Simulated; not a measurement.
# Sb4Pr2Pd2, PBE: a self-consistent calculation at fixed positions

Program: an electronic-structure code (development build), plane waves with its own PAW datasets. The cell matches entry 1526712 of the Crystallography Open Database, at 0.997 times its volume per atom.

## Input

Lengths are in Å, energies in eV and positions fractional. Keys for the starting density, mixing and convergence are left out.

```yaml
crystal:
  lattice:
    - [4.47180218, 0.0, 0.0]
    - [0.0, 4.47180218, 0.0]
    - [0.0, 0.0, 9.80921114]
  atoms:
    - { symbol: Sb, position: [0.75, 0.25, 0.5] }
    - { symbol: Sb, position: [0.25, 0.75, 0.5] }
    - { symbol: Sb, position: [0.25, 0.25, 0.6564] }
    - { symbol: Sb, position: [0.75, 0.75, 0.3436] }
    - { symbol: Pr, position: [0.25, 0.25, 0.2622], spin: 2.0 }
    - { symbol: Pr, position: [0.75, 0.75, 0.7378], spin: 2.0 }
    - { symbol: Pd, position: [0.75, 0.25, 0.0], spin: 1.0 }
    - { symbol: Pd, position: [0.25, 0.75, 0.0], spin: 1.0 }
kpoints:
  mp_grid: { grid: [4, 4, 2], shift: [0.5, 0.5, 0.0] }
magnetization:
  spin_polarized: true
scf:
  occupations: { method: gaussian, width: 0.0221 }
hamiltonian:
  pseudopotentials: { kind: paw }
  xc: pbe
basis:
  ecutwfc: 420
```

## Result

- Free energy: -53748.8485 eV per cell, -6718.6061 eV per atom (its zero depends on the PAW datasets)
- Energy extrapolated to zero smearing: -53748.8464 eV per cell
- Valence electrons: 122
- k-points at the start of the run: 16 (the crystal's symmetry wasn't imposed)
- Spin: collinear
- Total spin moment of the cell: about 4.5 μB

Electrons near each atom are the smooth valence density's integral over a sphere (radii in Å: Sb 1.40, Pr 1.40, Pd 1.40). The spheres may overlap, only waves up to 11 Å⁻¹ are summed, and the values aren't ionic charges. The spin moments are the program's own, from other spheres that don't overlap.

| Atom | Electrons | Spin moment, μB |
|---|---|---|
| Sb 1 | 13.55 | -0.01 |
| Sb 2 | 13.55 | -0.01 |
| Sb 3 | 13.41 | -0.01 |
| Sb 4 | 13.41 | -0.01 |
| Pr 5 | 10.51 | 2.16 |
| Pr 6 | 10.51 | 2.16 |
| Pd 7 | 16.95 | -0.03 |
| Pd 8 | 16.95 | -0.03 |

Long-wave Fourier components of the smooth valence density, as its integral over the cell times exp(-iG·r), in electrons:

| h k l | d, Å | Re | Im |
|---|---|---|---|
| 0 0 1 | 9.809 | -11.1 | 0.00 |
| 0 0 2 | 4.905 | 27.1 | 0.00 |
| 0 1 1 | 4.069 | 2.42 | 0.00 |
| 0 1 -1 | 4.069 | -2.42 | 0.00 |
| 1 0 1 | 4.069 | 2.42 | 0.00 |
| 1 0 -1 | 4.069 | -2.42 | 0.00 |
| 0 1 2 | 3.304 | -15.5 | 0.00 |
| 0 1 -2 | 3.304 | 15.5 | 0.00 |
| 1 0 2 | 3.304 | -15.5 | 0.00 |
| 1 0 -2 | 3.304 | 15.5 | 0.00 |
| 0 0 3 | 3.270 | 27.7 | 0.00 |
| 1 1 0 | 3.162 | 12.2 | 0.00 |
| 1 -1 0 | 3.162 | -12.2 | 0.00 |
| 1 1 1 | 3.010 | 16.3 | 0.00 |

This state isn't known to be the ground state. An open f shell has many self-consistent states, and a run often ends in a higher one.
